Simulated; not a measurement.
# Cu3F3NiO2H2, r2SCAN +U: a self-consistent calculation at fixed positions

Program: an electronic-structure code (development build), plane waves with its own PAW datasets. The cell is a stack of two films. It was generated, and needn't be a real material.

## Input

Lengths are in Å, energies in eV and positions fractional. Keys for the starting density, mixing and convergence are left out.

```yaml
crystal:
  lattice:
    - [4.439076, -0.03714, -0.003263]
    - [-0.025717, 3.08066, -0.002696]
    - [-0.005924, -0.007068, 8.043665]
  atoms:
    - { symbol: Cu, position: [0.789548, 0.105609, 0.101499], spin: 1.0 }
    - { symbol: Cu, position: [0.316743, 0.622129, 0.274437], spin: 1.0 }
    - { symbol: Cu, position: [0.804205, 0.089052, 0.439973], spin: -1.0 }
    - { symbol: F, position: [0.032211, 0.602808, 0.096856], spin: 0.0 }
    - { symbol: F, position: [0.562365, 0.167116, 0.254367], spin: 0.0 }
    - { symbol: F, position: [0.059723, 0.621936, 0.434053], spin: 0.0 }
    - { symbol: Ni, position: [0.992206, 0.731971, 0.884473], spin: -2.0 }
    - { symbol: O, position: [0.185349, 0.228696, 0.772167], spin: 0.0 }
    - { symbol: O, position: [0.753308, 0.75245, 0.645434], spin: 0.0 }
    - { symbol: H, position: [0.435316, 0.271383, 0.768813], spin: 0.0 }
    - { symbol: H, position: [0.512612, 0.77617, 0.649071], spin: 0.0 }
kpoints:
  mp_grid: { grid: [4, 6, 3], shift: [0.0, 0.0, 0.0] }
magnetization:
  spin_polarized: true
scf:
  occupations: { method: gaussian, width: 0.0757 }
hamiltonian:
  pseudopotentials: { kind: paw }
  xc: r2scan
  hubbard:
    projectors: all-electron-ortho-atomic
    sites:
      - { species: Cu, l: d, u_eff: 5.18 }
      - { species: O, l: p, u_eff: 4.04 }
basis:
  ecutwfc: 500
```

## Result

- Free energy: -29323.0121 eV per cell, -2665.7284 eV per atom (its zero depends on the PAW datasets)
- Energy extrapolated to zero smearing: -29323.0087 eV per cell
- Valence electrons: 110
- k-points at the start of the run: 38
- Spin: collinear
- Total spin moment of the cell: about -2.0 μB

Electrons near each atom are the smooth valence density's integral over a sphere (radii in Å: Cu 1.40, F 0.96, Ni 1.38, O 0.95, H 0.66). The spheres may overlap, only waves up to 11 Å⁻¹ are summed, and the values aren't ionic charges. The spin moments are the program's own, from other spheres that don't overlap.

| Atom | Electrons | Spin moment, μB |
|---|---|---|
| Cu 1 | 20.33 | -0.06 |
| Cu 2 | 19.97 | -0.03 |
| Cu 3 | 19.30 | -0.22 |
| F 4 | 6.92 | -0.04 |
| F 5 | 7.07 | 0.00 |
| F 6 | 6.88 | -0.04 |
| Ni 7 | 17.97 | -1.40 |
| O 8 | 5.77 | -0.08 |
| O 9 | 5.78 | -0.04 |
| H 10 | 0.74 | 0.00 |
| H 11 | 0.83 | 0.00 |

Long-wave Fourier components of the smooth valence density, as its integral over the cell times exp(-iG·r), in electrons:

| h k l | d, Å | Re | Im |
|---|---|---|---|
| 0 0 1 | 8.044 | 3.60 | -25.3 |
| 1 0 0 | 4.439 | 25.4 | 16.3 |
| 0 0 2 | 4.022 | -4.12 | 10.4 |
| 1 0 -1 | 3.889 | 9.29 | -14.6 |
| 1 0 1 | 3.884 | 11.9 | 11.3 |
| 0 1 0 | 3.080 | 7.05 | 9.28 |
| 1 0 -2 | 2.983 | 7.48 | 15.5 |
| 1 0 2 | 2.978 | 34.4 | 36.8 |
| 0 1 -1 | 2.878 | 5.51 | 3.98 |
| 0 1 1 | 2.875 | -8.89 | 4.00 |
| 0 0 3 | 2.681 | -11.5 | -9.74 |
| 1 -1 0 | 2.551 | -18.6 | 20.2 |
| 1 1 0 | 2.511 | 18.1 | 44.7 |
| 0 1 -2 | 2.448 | 25.7 | 0.85 |

This state isn't known to be the ground state.
